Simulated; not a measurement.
# TlCs2F6Bi, RPBE: a self-consistent calculation at fixed positions

Program: an electronic-structure code (development build), plane waves with its own PAW datasets. The cell is strained, with displaced atoms. It was generated, and needn't be a real material.

## Input

Lengths are in Å, energies in eV and positions fractional. Keys for the starting density, mixing and convergence are left out.

```yaml
crystal:
  lattice:
    - [0.061788, 4.849253, 4.847914]
    - [4.830471, 0.078204, 4.831499]
    - [4.891673, 4.894039, 0.017002]
  atoms:
    - { symbol: Tl, position: [0.499725, 0.499696, 0.490104] }
    - { symbol: Cs, position: [0.247636, 0.237413, 0.252403] }
    - { symbol: Cs, position: [0.740238, 0.754348, 0.758409] }
    - { symbol: F, position: [0.768675, 0.217829, 0.24114] }
    - { symbol: F, position: [0.236422, 0.775708, 0.223539] }
    - { symbol: F, position: [0.222584, 0.764191, 0.776395] }
    - { symbol: F, position: [0.755676, 0.230562, 0.785403] }
    - { symbol: F, position: [0.211297, 0.250057, 0.769749] }
    - { symbol: F, position: [0.759268, 0.782274, 0.229566] }
    - { symbol: Bi, position: [0.971423, 0.992712, 0.013995] }
kpoints:
  mp_grid: { grid: [3, 3, 3], shift: [0.0, 0.0, 0.0] }
magnetization:
  spin_polarized: false
scf:
  occupations: { method: fermi_dirac }
  lower_state_search: "off"
hamiltonian:
  pseudopotentials: { kind: paw }
  xc: rpbe
total_charge: 2
basis:
  ecutwfc: 420
```

## Result

- Free energy: -40110.2138 eV per cell, -4011.0214 eV per atom (its zero depends on the PAW datasets)
- Energy extrapolated to zero smearing: -40110.1545 eV per cell
- Valence electrons: 86
- k-points at the start of the run: 14
- Spin: not polarised

Electrons near each atom are the smooth valence density's integral over a sphere (radii in Å: Tl 1.40, Cs 1.40, F 0.96, Bi 1.40). The spheres may overlap, only waves up to 11 Å⁻¹ are summed, and the values aren't ionic charges.

| Atom | Electrons |
|---|---|
| Tl 1 | 10.86 |
| Cs 2 | 6.65 |
| Cs 3 | 6.65 |
| F 4 | 6.62 |
| F 5 | 6.59 |
| F 6 | 6.60 |
| F 7 | 6.63 |
| F 8 | 6.57 |
| F 9 | 6.67 |
| Bi 10 | 12.54 |

Long-wave Fourier components of the smooth valence density, as its integral over the cell times exp(-iG·r), in electrons:

| h k l | d, Å | Re | Im |
|---|---|---|---|
| 1 1 1 | 5.639 | 5.33 | 0.82 |
| 0 0 1 | 5.613 | 7.30 | -1.75 |
| 1 0 0 | 5.544 | 5.60 | 2.19 |
| 0 1 0 | 5.519 | 7.14 | 0.43 |
| 1 0 1 | 4.831 | 22.4 | 2.46 |
| 1 1 0 | 4.831 | 22.2 | 2.98 |
| 0 1 1 | 4.829 | 22.4 | -1.66 |
| 1 1 2 | 3.460 | 13.4 | 2.22 |
| 2 1 1 | 3.428 | 12.6 | 3.41 |
| 1 0 -1 | 3.415 | 12.8 | 1.02 |
| 1 2 1 | 3.415 | 12.9 | 2.29 |
| 0 1 -1 | 3.404 | 13.1 | 3.51 |
| 1 -1 0 | 3.373 | 12.5 | 3.28 |
| 2 1 2 | 2.939 | -0.49 | 1.12 |

This state isn't known to be the ground state.
